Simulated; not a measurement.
# Sr2Cd2Sb2As2, r2SCAN: a self-consistent calculation at fixed positions

Program: an electronic-structure code (development build), plane waves with its own PAW datasets. The cell is a known structure type with other elements put in, then strained and with its atoms displaced. It was generated, and needn't be a real material.

## Input

Lengths are in Å, energies in eV and positions fractional. Keys for the starting density, mixing and convergence are left out.

```yaml
crystal:
  lattice:
    - [4.594231, -0.005204, -0.002135]
    - [-0.005204, 4.600278, 0.000506]
    - [-0.004541, 0.001076, 9.760677]
  atoms:
    - { symbol: Sr, position: [0.254887, 0.268652, 0.357562] }
    - { symbol: Sr, position: [0.756416, 0.738047, 0.644978] }
    - { symbol: Cd, position: [0.237607, 0.762634, 0.995098] }
    - { symbol: Cd, position: [0.75647, 0.269886, 0.00601] }
    - { symbol: Sb, position: [0.246483, 0.260105, 0.822233] }
    - { symbol: Sb, position: [0.725185, 0.752957, 0.183656] }
    - { symbol: As, position: [0.25451, 0.764034, 0.505497] }
    - { symbol: As, position: [0.733639, 0.239549, 0.504453] }
kpoints:
  mp_grid: { grid: [4, 4, 2], shift: [0.0, 0.0, 0.5] }
magnetization:
  spin_polarized: false
scf:
  occupations: { method: fermi_dirac, width: 0.0192 }
  lower_state_search: "off"
hamiltonian:
  pseudopotentials: { kind: paw }
  xc: r2scan
basis:
  ecutwfc: 500
```

## Result

- Free energy: -46374.8566 eV per cell, -5796.8571 eV per atom (its zero depends on the PAW datasets)
- Energy extrapolated to zero smearing: -46374.8526 eV per cell
- Valence electrons: 120
- k-points at the start of the run: 16
- Spin: not polarised

Electrons near each atom are the smooth valence density's integral over a sphere (radii in Å: Sr 1.40, Cd 1.40, Sb 1.40, As 1.40). The spheres may overlap, only waves up to 11 Å⁻¹ are summed, and the values aren't ionic charges.

| Atom | Electrons |
|---|---|
| Sr 1 | 8.29 |
| Sr 2 | 8.33 |
| Cd 3 | 18.76 |
| Cd 4 | 18.75 |
| Sb 5 | 13.14 |
| Sb 6 | 13.13 |
| As 7 | 14.19 |
| As 8 | 14.19 |

Long-wave Fourier components of the smooth valence density, as its integral over the cell times exp(-iG·r), in electrons:

| h k l | d, Å | Re | Im |
|---|---|---|---|
| 0 0 1 | 9.761 | 10.1 | 0.64 |
| 0 0 2 | 4.880 | 40.5 | -1.21 |
| 0 1 0 | 4.600 | -0.69 | 0.11 |
| 1 0 0 | 4.594 | -1.16 | -0.16 |
| 0 1 1 | 4.162 | 7.13 | -0.66 |
| 0 1 -1 | 4.161 | -11.2 | 0.25 |
| 1 0 -1 | 4.158 | -8.50 | -2.40 |
| 1 0 1 | 4.155 | 14.2 | 1.87 |
| 0 1 2 | 3.348 | 24.6 | -1.41 |
| 0 1 -2 | 3.347 | -21.7 | 0.07 |
| 1 0 -2 | 3.347 | -25.6 | -1.69 |
| 1 0 2 | 3.344 | 27.9 | 0.37 |
| 1 -1 0 | 3.254 | -20.6 | -2.14 |
| 0 0 3 | 3.254 | -1.83 | 2.48 |

This state isn't known to be the ground state.
